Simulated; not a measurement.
# O8Nb2In2, r2SCAN: a self-consistent calculation at fixed positions

Program: an electronic-structure code (development build), plane waves with its own PAW datasets. The cell is a known structure type with other elements put in, then strained and with its atoms displaced. It was generated, and needn't be a real material.

## Input

Lengths are in Å, energies in eV and positions fractional. Keys for the starting density, mixing and convergence are left out.

```yaml
crystal:
  lattice:
    - [4.988817, -0.02913, -0.066491]
    - [-0.034828, 5.925563, 0.180153]
    - [-0.20344, 0.161599, 5.250472]
  atoms:
    - { symbol: O, position: [0.23202, 0.114089, 0.603663] }
    - { symbol: O, position: [0.771966, 0.129226, 0.901713] }
    - { symbol: O, position: [0.763759, 0.892455, 0.413829] }
    - { symbol: O, position: [0.256119, 0.874933, 0.09601] }
    - { symbol: O, position: [0.27825, 0.390117, 0.06413] }
    - { symbol: O, position: [0.715741, 0.3968, 0.434617] }
    - { symbol: O, position: [0.734039, 0.608724, 0.936687] }
    - { symbol: O, position: [0.281129, 0.600823, 0.563511] }
    - { symbol: Nb, position: [0.498635, 0.676519, 0.25986] }
    - { symbol: Nb, position: [0.497443, 0.324099, 0.744636] }
    - { symbol: In, position: [0.003119, 0.182008, 0.257942] }
    - { symbol: In, position: [0.998946, 0.818949, 0.758834] }
kpoints:
  mp_grid: { grid: [4, 3, 4], shift: [0.0, 0.0, 0.0] }
magnetization:
  spin_polarized: false
scf:
  occupations: { method: fermi_dirac }
  lower_state_search: "off"
hamiltonian:
  pseudopotentials: { kind: paw }
  xc: r2scan
basis:
  ecutwfc: 500
```

## Result

- Free energy: -24907.7958 eV per cell, -2075.6497 eV per atom (its zero depends on the PAW datasets)
- Energy extrapolated to zero smearing: -24907.7958 eV per cell
- Valence electrons: 100
- k-points at the start of the run: 26
- Spin: not polarised

Electrons near each atom are the smooth valence density's integral over a sphere (radii in Å: O 0.95, Nb 1.40, In 1.40). The spheres may overlap, only waves up to 11 Å⁻¹ are summed, and the values aren't ionic charges.

| Atom | Electrons |
|---|---|
| O 1 | 5.75 |
| O 2 | 5.73 |
| O 3 | 5.73 |
| O 4 | 5.77 |
| O 5 | 5.71 |
| O 6 | 5.75 |
| O 7 | 5.71 |
| O 8 | 5.75 |
| Nb 9 | 11.66 |
| Nb 10 | 11.56 |
| In 11 | 11.46 |
| In 12 | 11.51 |

Long-wave Fourier components of the smooth valence density, as its integral over the cell times exp(-iG·r), in electrons:

| h k l | d, Å | Re | Im |
|---|---|---|---|
| 0 1 0 | 5.917 | -1.57 | -0.39 |
| 0 0 1 | 5.240 | -0.90 | 0.51 |
| 1 0 0 | 4.982 | -1.09 | -0.30 |
| 0 1 1 | 4.047 | 1.47 | 0.89 |
| 1 -1 0 | 3.828 | 18.4 | 0.53 |
| 0 1 -1 | 3.810 | -1.46 | 0.22 |
| 1 1 0 | 3.795 | 18.4 | -0.41 |
| 1 0 -1 | 3.707 | 1.34 | -1.12 |
| 1 0 1 | 3.521 | 0.65 | 0.56 |
| 1 -1 -1 | 3.214 | -26.6 | -1.95 |
| 1 1 -1 | 3.074 | 23.2 | 0.11 |
| 1 1 1 | 3.073 | -25.5 | 0.01 |
| 1 -1 1 | 2.981 | 22.8 | -0.47 |
| 0 2 0 | 2.958 | -11.8 | 0.08 |

This state isn't known to be the ground state.
